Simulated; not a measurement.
# AuAgCs2Cl6, r2SCAN: a self-consistent calculation at fixed positions

Program: an electronic-structure code (development build), plane waves with its own PAW datasets. The cell is strained, with displaced atoms. It was generated, and needn't be a real material.

## Input

Lengths are in Å, energies in eV and positions fractional. Keys for the starting density, mixing and convergence are left out.

```yaml
crystal:
  lattice:
    - [0.008468, 7.383098, 0.034569]
    - [7.184521, 0.008468, 0.001273]
    - [3.595545, 3.669997, -5.491258]
  atoms:
    - { symbol: Au, position: [0.967925, 0.963007, 0.046817] }
    - { symbol: Ag, position: [0.49095, 0.506227, 0.003179] }
    - { symbol: Cs, position: [0.758677, 0.25394, 0.496284] }
    - { symbol: Cs, position: [0.256396, 0.730049, 0.515475] }
    - { symbol: Cl, position: [0.300398, 0.247916, 0.443712] }
    - { symbol: Cl, position: [0.740146, 0.712333, 0.584438] }
    - { symbol: Cl, position: [0.254293, 0.227387, 0.967643] }
    - { symbol: Cl, position: [0.215142, 0.796648, 0.005284] }
    - { symbol: Cl, position: [0.811803, 0.763513, 0.017492] }
    - { symbol: Cl, position: [0.800531, 0.277769, 0.955542] }
kpoints:
  mp_grid: { grid: [3, 3, 3], shift: [0.0, 0.5, 0.5] }
magnetization:
  spin_polarized: false
scf:
  occupations: { method: fermi_dirac, width: 0.0312 }
  lower_state_search: "off"
hamiltonian:
  pseudopotentials: { kind: paw }
  xc: r2scan
basis:
  ecutwfc: 500
```

## Result

- Free energy: -38651.5394 eV per cell, -3865.1539 eV per atom (its zero depends on the PAW datasets)
- Energy extrapolated to zero smearing: -38651.5394 eV per cell
- Valence electrons: 98
- k-points at the start of the run: 14
- Spin: not polarised

Electrons near each atom are the smooth valence density's integral over a sphere (radii in Å: Au 1.40, Ag 1.40, Cs 1.40, Cl 1.28). The spheres may overlap, only waves up to 11 Å⁻¹ are summed, and the values aren't ionic charges.

| Atom | Electrons |
|---|---|
| Au 1 | 18.30 |
| Ag 2 | 18.00 |
| Cs 3 | 6.67 |
| Cs 4 | 6.68 |
| Cl 5 | 6.23 |
| Cl 6 | 6.27 |
| Cl 7 | 6.21 |
| Cl 8 | 6.37 |
| Cl 9 | 6.63 |
| Cl 10 | 6.18 |

Long-wave Fourier components of the smooth valence density, as the integral over the cell of the density times exp(-iG·r), in electrons:

| h k l | d, Å | Re | Im |
|---|---|---|---|
| 1 0 0 | 6.160 | 2.41 | 1.97 |
| 1 0 1 | 6.107 | 2.53 | -2.04 |
| 0 1 0 | 6.019 | -1.13 | 3.94 |
| 0 1 1 | 6.017 | 1.57 | -0.26 |
| 0 0 1 | 5.509 | 31.6 | -1.68 |
| 1 1 1 | 5.155 | 32.2 | 1.10 |
| 1 -1 0 | 5.143 | 31.5 | -5.12 |
| 1 1 0 | 3.777 | 26.5 | 5.15 |
| 1 -1 -1 | 3.771 | 28.9 | 3.00 |
| 1 1 2 | 3.751 | 30.4 | -1.32 |
| 1 -1 1 | 3.748 | 27.6 | -5.87 |
| 2 0 1 | 3.691 | 28.9 | 1.27 |
| 0 2 1 | 3.592 | 27.7 | 4.74 |
| 1 0 -1 | 3.301 | 5.23 | 4.08 |

This state isn't known to be the ground state.
